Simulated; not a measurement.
# Mn2Cr4Te8, a composed functional: a self-consistent calculation at fixed positions

Program: an electronic-structure code (development build), plane waves with its own PAW datasets. The cell is a known structure type with other elements put in, then strained and with its atoms displaced. It was generated, and needn't be a real material.

## Input

Lengths are in Å, energies in eV and positions fractional. Keys for the starting density, mixing and convergence are left out.

```yaml
crystal:
  lattice:
    - [-0.006431, 6.069242, 6.024181]
    - [5.607997, 0.223131, 5.79462]
    - [5.697186, 5.928869, 0.133942]
  atoms:
    - { symbol: Mn, position: [0.996316, 0.005913, 0.997056] }
    - { symbol: Mn, position: [0.241513, 0.253462, 0.260959] }
    - { symbol: Cr, position: [0.629489, 0.61638, 0.628567] }
    - { symbol: Cr, position: [0.131781, 0.617223, 0.625443] }
    - { symbol: Cr, position: [0.626961, 0.622047, 0.132282] }
    - { symbol: Cr, position: [0.629637, 0.119031, 0.628566] }
    - { symbol: Te, position: [0.393897, 0.383082, 0.39001] }
    - { symbol: Te, position: [0.416858, 0.869163, 0.853753] }
    - { symbol: Te, position: [0.382616, 0.397016, 0.836077] }
    - { symbol: Te, position: [0.854512, 0.419359, 0.857787] }
    - { symbol: Te, position: [0.833303, 0.39343, 0.374141] }
    - { symbol: Te, position: [0.860916, 0.85229, 0.864049] }
    - { symbol: Te, position: [0.398625, 0.833081, 0.379197] }
    - { symbol: Te, position: [0.854005, 0.861657, 0.429378] }
kpoints:
  mp_grid: { grid: [3, 3, 3], shift: [0.5, 0.0, 0.5] }
magnetization:
  spin_polarized: false
scf:
  occupations: { method: fermi_dirac }
  lower_state_search: "off"
hamiltonian:
  pseudopotentials: { kind: paw }
  xc:
    exchange: { pbe: { weight: 1.0, kappa: 1.197, mu: 0.1633 } }
    correlation: pbe
basis:
  ecutwfc: 420
```

## Result

- Free energy: -76654.9702 eV per cell, -5475.3550 eV per atom (its zero depends on the PAW datasets)
- Energy extrapolated to zero smearing: -76654.2280 eV per cell
- Valence electrons: 214
- k-points at the start of the run: 14
- Spin: not polarised

Electrons near each atom are the smooth valence density's integral over a sphere (radii in Å: Mn 1.40, Cr 1.40, Te 1.40). The spheres may overlap, only waves up to 11 Å⁻¹ are summed, and the values aren't ionic charges.

| Atom | Electrons |
|---|---|
| Mn 1 | 14.00 |
| Mn 2 | 14.02 |
| Cr 3 | 13.18 |
| Cr 4 | 13.16 |
| Cr 5 | 13.27 |
| Cr 6 | 13.23 |
| Te 7 | 14.11 |
| Te 8 | 14.09 |
| Te 9 | 14.10 |
| Te 10 | 14.13 |
| Te 11 | 14.13 |
| Te 12 | 14.11 |
| Te 13 | 14.12 |
| Te 14 | 14.12 |

Long-wave Fourier components of the smooth valence density, as its integral over the cell times exp(-iG·r), in electrons:

| h k l | d, Å | Re | Im |
|---|---|---|---|
| 1 0 0 | 6.826 | -15.2 | 16.7 |
| 1 1 1 | 6.815 | -15.3 | -15.1 |
| 0 0 1 | 6.620 | -15.0 | 14.7 |
| 0 1 0 | 6.483 | -16.1 | 13.9 |
| 1 0 1 | 5.878 | 1.58 | 0.87 |
| 1 1 0 | 5.833 | -2.54 | -0.99 |
| 0 1 1 | 5.655 | -1.66 | 1.30 |
| 2 1 1 | 4.276 | 27.8 | 0.00 |
| 1 1 2 | 4.106 | 27.1 | 5.28 |
| 1 0 -1 | 4.096 | 26.9 | -0.22 |
| 1 -1 0 | 4.045 | 27.0 | 1.52 |
| 1 2 1 | 4.026 | 26.8 | -5.03 |
| 0 1 -1 | 4.018 | 26.8 | -0.66 |
| 2 1 2 | 3.600 | 19.6 | -22.5 |

This state isn't known to be the ground state.
